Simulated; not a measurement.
# O7Fe2P2MgPbF6, PBE: a self-consistent calculation at fixed positions

Program: an electronic-structure code (development build), plane waves with its own PAW datasets. The cell is a stack of two films. It was generated, and needn't be a real material.

## Input

Lengths are in Å, energies in eV and positions fractional. Keys for the starting density, mixing and convergence are left out.

```yaml
crystal:
  lattice:
    - [4.717333, -0.042416, 0.070786]
    - [0.300785, 5.37704, -0.002079]
    - [0.136855, -0.012653, 9.202658]
  atoms:
    - { symbol: O, position: [0.734561, 0.052192, 0.36643] }
    - { symbol: O, position: [0.024002, 0.406318, 0.394613] }
    - { symbol: O, position: [0.352288, 0.112628, 0.173209] }
    - { symbol: O, position: [0.405585, 0.681502, 0.315967] }
    - { symbol: O, position: [0.905444, 0.327408, 0.059032] }
    - { symbol: Fe, position: [0.172379, 0.422135, 0.210765] }
    - { symbol: Fe, position: [0.036201, 0.968385, 0.022301] }
    - { symbol: P, position: [0.868464, 0.219798, 0.482177] }
    - { symbol: P, position: [0.581317, 0.886611, 0.2537] }
    - { symbol: O, position: [0.342466, 0.631999, 0.058467] }
    - { symbol: O, position: [0.844462, 0.799786, 0.163785] }
    - { symbol: Mg, position: [0.689592, 0.829583, 0.843896] }
    - { symbol: Pb, position: [0.170194, 0.317198, 0.828508] }
    - { symbol: F, position: [0.476014, 0.518395, 0.782717] }
    - { symbol: F, position: [0.027085, 0.343526, 0.612111] }
    - { symbol: F, position: [0.032338, 0.64773, 0.891321] }
    - { symbol: F, position: [0.833559, 0.112548, 0.904621] }
    - { symbol: F, position: [0.814266, 0.833433, 0.625883] }
    - { symbol: F, position: [0.316224, 0.98074, 0.78424] }
kpoints:
  mp_grid: { grid: [4, 4, 2], shift: [0.5, 0.5, 0.0] }
magnetization:
  spin_polarized: false
scf:
  occupations: { method: fermi_dirac }
  lower_state_search: "off"
hamiltonian:
  pseudopotentials: { kind: paw }
  xc: pbe
basis:
  ecutwfc: 420
```

## Result

- Free energy: -33110.6541 eV per cell, -1742.6660 eV per atom (its zero depends on the PAW datasets)
- Energy extrapolated to zero smearing: -33110.4637 eV per cell
- Valence electrons: 150
- k-points at the start of the run: 16
- Spin: not polarised

Electrons near each atom are the smooth valence density's integral over a sphere (radii in Å: O 0.95, Fe 1.40, P 1.39, Mg 1.40, Pb 1.40, F 0.96). The spheres may overlap, only waves up to 11 Å⁻¹ are summed, and the values aren't ionic charges.

| Atom | Electrons |
|---|---|
| O 1 | 6.05 |
| O 2 | 5.95 |
| O 3 | 5.70 |
| O 4 | 5.86 |
| O 5 | 5.52 |
| Fe 6 | 16.33 |
| Fe 7 | 17.07 |
| P 8 | 8.17 |
| P 9 | 8.75 |
| O 10 | 5.48 |
| O 11 | 5.92 |
| Mg 12 | 10.04 |
| Pb 13 | 12.78 |
| F 14 | 6.82 |
| F 15 | 6.88 |
| F 16 | 6.85 |
| F 17 | 7.01 |
| F 18 | 6.65 |
| F 19 | 6.79 |

Long-wave Fourier components of the smooth valence density, as its integral over the cell times exp(-iG·r), in electrons:

| h k l | d, Å | Re | Im |
|---|---|---|---|
| 0 0 1 | 9.200 | 35.1 | 0.49 |
| 0 1 0 | 5.380 | 2.66 | -3.32 |
| 1 0 0 | 4.711 | 31.7 | -10.2 |
| 0 1 -1 | 4.649 | 12.0 | 0.50 |
| 0 1 1 | 4.639 | 6.64 | 11.8 |
| 0 0 2 | 4.600 | -15.0 | 9.23 |
| 1 0 1 | 4.245 | 3.80 | -12.0 |
| 1 0 -1 | 4.143 | 19.4 | -11.2 |
| 1 1 0 | 3.629 | -16.1 | 6.41 |
| 0 1 -2 | 3.500 | 14.3 | -2.86 |
| 0 1 2 | 3.492 | 13.0 | 0.73 |
| 1 -1 0 | 3.464 | 13.1 | 40.6 |
| 1 1 1 | 3.401 | 17.5 | 3.61 |
| 1 1 -1 | 3.352 | 4.21 | 4.48 |

This state isn't known to be the ground state.
